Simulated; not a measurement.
# Ti2Fe4O8, PBE +U: a self-consistent calculation at fixed positions

Program: an electronic-structure code (development build), plane waves with its own PAW datasets. The cell matches entry 9005222 of the Crystallography Open Database, at 1.004 times its volume per atom.

## Input

Lengths are in Å, energies in eV and positions fractional. Keys for the starting density, mixing and convergence are left out.

```yaml
crystal:
  lattice:
    - [0.0, 4.27764305, 4.27764305]
    - [4.27764305, 0.0, 4.27764305]
    - [4.27764305, 4.27764305, 0.0]
  atoms:
    - { symbol: Ti, position: [0.125, 0.125, 0.125], spin: 1.0 }
    - { symbol: Ti, position: [0.875, 0.875, 0.875], spin: 1.0 }
    - { symbol: Fe, position: [0.5, 0.5, 0.5], spin: 4.0 }
    - { symbol: Fe, position: [0.0, 0.5, 0.5], spin: 4.0 }
    - { symbol: Fe, position: [0.5, 0.5, 0.0], spin: 4.0 }
    - { symbol: Fe, position: [0.5, 0.0, 0.5], spin: 4.0 }
    - { symbol: O, position: [0.2602, 0.2602, 0.2602] }
    - { symbol: O, position: [0.2806, 0.7398, 0.7398] }
    - { symbol: O, position: [0.2602, 0.2602, 0.7194] }
    - { symbol: O, position: [0.7398, 0.2806, 0.7398] }
    - { symbol: O, position: [0.7194, 0.2602, 0.2602] }
    - { symbol: O, position: [0.7398, 0.7398, 0.7398] }
    - { symbol: O, position: [0.2602, 0.7194, 0.2602] }
    - { symbol: O, position: [0.7398, 0.7398, 0.2806] }
kpoints:
  mp_grid: { grid: [4, 4, 4], shift: [0.0, 0.0, 0.0] }
magnetization:
  spin_polarized: true
scf:
  occupations: { method: fermi_dirac }
hamiltonian:
  pseudopotentials: { kind: paw }
  xc: pbe
  hubbard:
    projectors: all-electron-ortho-atomic
    sites:
      - { species: Fe, l: d, u_eff: 5.9 }
      - { species: Ti, l: d, u_eff: 1.73 }
basis:
  ecutwfc: 420
```

## Result

- Free energy: -27455.0697 eV per cell, -1961.0764 eV per atom (its zero depends on the PAW datasets)
- Energy extrapolated to zero smearing: -27455.0693 eV per cell
- Valence electrons: 136
- k-points at the start of the run: 36 (the crystal's symmetry wasn't imposed)
- Spin: collinear
- Total spin moment of the cell: about 16.1 μB

Electrons near each atom are the smooth valence density's integral over a sphere (radii in Å: Ti 1.40, Fe 1.40, O 0.95). The spheres may overlap, only waves up to 11 Å⁻¹ are summed, and the values aren't ionic charges. The spin moments are the program's own, from other spheres that don't overlap.

| Atom | Electrons | Spin moment, μB |
|---|---|---|
| Ti 1 | 11.13 | 0.24 |
| Ti 2 | 11.13 | 0.24 |
| Fe 3 | 15.78 | 3.39 |
| Fe 4 | 15.79 | 3.38 |
| Fe 5 | 15.79 | 3.38 |
| Fe 6 | 15.79 | 3.38 |
| O 7 | 5.73 | 0.02 |
| O 8 | 5.73 | 0.02 |
| O 9 | 5.74 | 0.03 |
| O 10 | 5.73 | 0.02 |
| O 11 | 5.73 | 0.02 |
| O 12 | 5.73 | 0.02 |
| O 13 | 5.73 | 0.02 |
| O 14 | 5.74 | 0.03 |

Long-wave Fourier components of the smooth valence density, as its integral over the cell times exp(-iG·r), in electrons:

| h k l | d, Å | Re | Im |
|---|---|---|---|
| 0 0 1 | 4.939 | -18.3 | 0.00 |
| 0 1 0 | 4.939 | -18.4 | 0.00 |
| 1 0 0 | 4.939 | -18.4 | 0.00 |
| 1 1 1 | 4.939 | 18.3 | 0.00 |
| 0 1 -1 | 3.025 | 15.0 | 0.00 |
| 1 0 -1 | 3.025 | 15.0 | 0.00 |
| 1 1 2 | 3.025 | -15.0 | 0.00 |
| 1 2 1 | 3.025 | -15.0 | 0.00 |
| 1 -1 0 | 3.025 | 14.9 | 0.00 |
| 2 1 1 | 3.025 | -15.0 | 0.00 |
| 0 1 2 | 2.579 | -28.5 | 0.00 |
| 0 2 1 | 2.579 | -28.7 | 0.00 |
| 1 0 2 | 2.579 | -28.5 | 0.00 |
| 1 1 -1 | 2.579 | 28.9 | 0.00 |

This state isn't known to be the ground state.
